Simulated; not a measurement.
# Nb6Pb2, PBE: a self-consistent calculation at fixed positions

Program: an electronic-structure code (development build), plane waves with its own PAW datasets. The cell is disordered. It was generated, and needn't be a real material.

## Input

Lengths are in Å, energies in eV and positions fractional. Keys for the starting density, mixing and convergence are left out.

```yaml
crystal:
  lattice:
    - [6.405903, -0.485044, -0.696425]
    - [-0.992756, 5.422404, -0.049106]
    - [0.239743, -0.944901, 4.97403]
  atoms:
    - { symbol: Nb, position: [0.244377, 0.2251, 0.062715] }
    - { symbol: Nb, position: [0.698789, 0.420728, 0.191596] }
    - { symbol: Nb, position: [0.535829, 0.960719, 0.794938] }
    - { symbol: Nb, position: [0.943546, 0.314693, 0.694643] }
    - { symbol: Nb, position: [0.437193, 0.41377, 0.627117] }
    - { symbol: Nb, position: [0.84601, 0.950266, 0.1971] }
    - { symbol: Pb, position: [0.886077, 0.780762, 0.660873] }
    - { symbol: Pb, position: [0.409066, 0.890241, 0.27662] }
kpoints:
  mp_grid: { grid: [3, 4, 4], shift: [0.0, 0.5, 0.5] }
magnetization:
  spin_polarized: false
scf:
  occupations: { method: fermi_dirac }
  lower_state_search: "off"
hamiltonian:
  pseudopotentials: { kind: paw }
  xc: pbe
basis:
  ecutwfc: 420
```

## Result

- Free energy: -51119.5837 eV per cell, -6389.9480 eV per atom (its zero depends on the PAW datasets)
- Energy extrapolated to zero smearing: -51119.4233 eV per cell
- Valence electrons: 106
- k-points at the start of the run: 24
- Spin: not polarised

Electrons near each atom are the smooth valence density's integral over a sphere (radii in Å: Nb 1.40, Pb 1.40). The spheres may overlap, only waves up to 11 Å⁻¹ are summed, and the values aren't ionic charges.

| Atom | Electrons |
|---|---|
| Nb 1 | 11.45 |
| Nb 2 | 11.39 |
| Nb 3 | 11.64 |
| Nb 4 | 11.33 |
| Nb 5 | 11.32 |
| Nb 6 | 11.55 |
| Pb 7 | 12.52 |
| Pb 8 | 12.38 |

Long-wave Fourier components of the smooth valence density, as its integral over the cell times exp(-iG·r), in electrons:

| h k l | d, Å | Re | Im |
|---|---|---|---|
| 1 0 0 | 6.223 | -8.43 | 11.9 |
| 0 1 0 | 5.206 | 10.2 | -6.23 |
| 0 0 1 | 4.941 | 0.97 | 2.05 |
| 1 -1 0 | 4.648 | 7.69 | -0.02 |
| 1 0 -1 | 4.074 | 0.30 | -8.93 |
| 0 1 -1 | 4.055 | 5.83 | -0.77 |
| 1 0 1 | 3.693 | -2.57 | 2.02 |
| 1 -1 1 | 3.609 | -4.68 | 0.72 |
| 1 1 0 | 3.554 | -10.4 | -1.67 |
| 0 1 1 | 3.246 | 8.41 | -13.1 |
| 1 1 -1 | 3.219 | 2.75 | 4.72 |
| 1 -1 -1 | 3.198 | 6.00 | 0.05 |
| 2 0 0 | 3.111 | 5.77 | 23.2 |
| 2 -1 0 | 3.052 | 12.6 | 1.68 |

This state isn't known to be the ground state.
